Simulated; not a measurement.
# Rb2Na2F8, LDA: a self-consistent calculation at fixed positions

Program: an electronic-structure code (development build), plane waves with its own PAW datasets. The cell is a known structure type with other elements put in, then strained and with its atoms displaced. It was generated, and needn't be a real material.

## Input

Lengths are in Å, energies in eV and positions fractional. Keys for the starting density, mixing and convergence are left out.

```yaml
crystal:
  lattice:
    - [0.002924, 6.584467, -0.157809]
    - [5.178443, 0.002372, -0.075766]
    - [2.674995, 3.435877, -5.895242]
  atoms:
    - { symbol: Rb, position: [0.223871, 0.229251, 0.556167] }
    - { symbol: Rb, position: [0.794191, 0.813767, 0.4285] }
    - { symbol: Na, position: [0.499697, 0.00011, 0.99941] }
    - { symbol: Na, position: [0.99244, 0.499735, 0.012366] }
    - { symbol: F, position: [0.346312, 0.857269, 0.30961] }
    - { symbol: F, position: [0.646769, 0.155555, 0.70671] }
    - { symbol: F, position: [0.311419, 0.601215, 0.766568] }
    - { symbol: F, position: [0.902174, 0.622466, 0.772374] }
    - { symbol: F, position: [0.702507, 0.389821, 0.225282] }
    - { symbol: F, position: [0.090601, 0.394742, 0.223085] }
    - { symbol: F, position: [0.775396, 0.000712, 0.008996] }
    - { symbol: F, position: [0.238922, 0.976822, 0.002349] }
kpoints:
  mp_grid: { grid: [3, 4, 3], shift: [0.5, 0.0, 0.0] }
magnetization:
  spin_polarized: false
scf:
  occupations: { method: fermi_dirac }
  lower_state_search: "off"
hamiltonian:
  pseudopotentials: { kind: paw }
  xc: lda
basis:
  ecutwfc: 420
```

## Result

- Free energy: -15616.4175 eV per cell, -1301.3681 eV per atom (its zero depends on the PAW datasets)
- Energy extrapolated to zero smearing: -15616.0283 eV per cell
- Valence electrons: 92
- k-points at the start of the run: 19
- Spin: not polarised

Electrons near each atom are the smooth valence density's integral over a sphere (radii in Å: Rb 1.40, Na 1.40, F 0.96). The spheres may overlap, only waves up to 11 Å⁻¹ are summed, and the values aren't ionic charges.

| Atom | Electrons |
|---|---|
| Rb 1 | 7.43 |
| Rb 2 | 7.44 |
| Na 3 | 11.03 |
| Na 4 | 10.24 |
| F 5 | 6.51 |
| F 6 | 6.53 |
| F 7 | 6.50 |
| F 8 | 6.47 |
| F 9 | 6.56 |
| F 10 | 6.51 |
| F 11 | 6.49 |
| F 12 | 6.52 |

Long-wave Fourier components of the smooth valence density, as its integral over the cell times exp(-iG·r), in electrons:

| h k l | d, Å | Re | Im |
|---|---|---|---|
| 1 0 1 | 5.839 | 2.80 | -0.65 |
| 0 0 1 | 5.771 | 15.9 | -1.40 |
| 1 0 0 | 5.600 | 3.29 | 0.41 |
| 0 1 1 | 4.776 | 2.87 | 0.13 |
| 0 1 0 | 4.673 | 3.79 | 0.36 |
| 1 -1 0 | 4.069 | -22.4 | -0.25 |
| 1 1 1 | 4.068 | -21.9 | -0.61 |
| 1 1 2 | 3.411 | -17.3 | 0.57 |
| 1 0 2 | 3.394 | 2.94 | -2.65 |
| 1 -1 1 | 3.337 | -19.0 | 0.51 |
| 1 -1 -1 | 3.314 | -19.8 | -2.42 |
| 2 0 1 | 3.289 | 5.61 | 0.78 |
| 1 0 -1 | 3.253 | 3.10 | 3.04 |
| 1 1 0 | 3.245 | -17.8 | 1.39 |

This state isn't known to be the ground state.
